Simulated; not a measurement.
# Sr2VNiO6, r2SCAN: a self-consistent calculation at fixed positions

Program: an electronic-structure code (development build), plane waves with its own PAW datasets. The cell is a known structure type with other elements put in, at an estimated volume. It was generated, and needn't be a real material.

## Input

Lengths are in Å, energies in eV and positions fractional. Keys for the starting density, mixing and convergence are left out.

```yaml
crystal:
  lattice:
    - [0.000361, 5.431347, 0.0]
    - [5.431874, 0.0, 0.0]
    - [2.714249, 2.715049, -3.863707]
  atoms:
    - { symbol: Sr, position: [0.2477, 0.7505, 0.5028] }
    - { symbol: Sr, position: [0.7523, 0.2495, 0.4972] }
    - { symbol: V, position: [0.0, 0.0, 0.0] }
    - { symbol: Ni, position: [0.5, 0.5, 0.0] }
    - { symbol: O, position: [0.25133, 0.23293, 0.51034] }
    - { symbol: O, position: [0.74867, 0.76707, 0.48966] }
    - { symbol: O, position: [0.20984, 0.26875, 0.009] }
    - { symbol: O, position: [0.79016, 0.73125, 0.991] }
    - { symbol: O, position: [0.27428, 0.78411, 0.98446] }
    - { symbol: O, position: [0.72572, 0.21589, 0.01554] }
kpoints:
  mp_grid: { grid: [4, 4, 5], shift: [0.5, 0.5, 0.5] }
magnetization:
  spin_polarized: true
  magnetic_field: 12.78
scf:
  occupations: { method: fermi_dirac }
hamiltonian:
  pseudopotentials: { kind: paw }
  xc: r2scan
basis:
  ecutwfc: 500
```

## Result

- Free energy: -19293.4883 eV per cell, -1929.3488 eV per atom (its zero depends on the PAW datasets)
- Energy extrapolated to zero smearing: -19293.4605 eV per cell
- Valence electrons: 87
- k-points at the start of the run: 40
- Spin: collinear
- Total spin moment of the cell: about 1.0 μB

Electrons near each atom are the smooth valence density's integral over a sphere (radii in Å: Sr 1.40, V 1.40, Ni 1.38, O 0.95). The spheres may overlap, only waves up to 11 Å⁻¹ are summed, and the values aren't ionic charges. The spin moments are the program's own, from other spheres that don't overlap.

| Atom | Electrons | Spin moment, μB |
|---|---|---|
| Sr 1 | 8.05 | 0.00 |
| Sr 2 | 8.05 | 0.00 |
| V 3 | 13.67 | 0.12 |
| Ni 4 | 18.17 | 1.05 |
| O 5 | 5.72 | -0.03 |
| O 6 | 5.72 | -0.03 |
| O 7 | 5.72 | -0.03 |
| O 8 | 5.72 | -0.03 |
| O 9 | 5.72 | -0.04 |
| O 10 | 5.72 | -0.04 |

Long-wave Fourier components of the smooth valence density, as its integral over the cell times exp(-iG·r), in electrons:

| h k l | d, Å | Re | Im |
|---|---|---|---|
| 0 1 0 | 4.445 | -3.09 | 0.00 |
| 1 0 0 | 4.444 | -4.16 | 0.00 |
| 1 0 1 | 4.443 | -2.98 | 0.00 |
| 0 1 1 | 4.443 | -6.66 | 0.00 |
| 0 0 1 | 3.864 | 22.4 | 0.00 |
| 1 1 1 | 3.841 | 22.0 | 0.00 |
| 1 -1 0 | 3.841 | 21.6 | 0.00 |
| 1 1 0 | 2.725 | 19.6 | 0.00 |
| 1 -1 1 | 2.724 | 19.9 | 0.00 |
| 1 -1 -1 | 2.724 | 19.3 | 0.00 |
| 1 1 2 | 2.723 | 19.9 | 0.00 |
| 0 2 1 | 2.716 | 20.7 | 0.00 |
| 2 0 1 | 2.716 | 21.0 | 0.00 |
| 0 1 -1 | 2.328 | -4.50 | 0.00 |

This state isn't known to be the ground state.
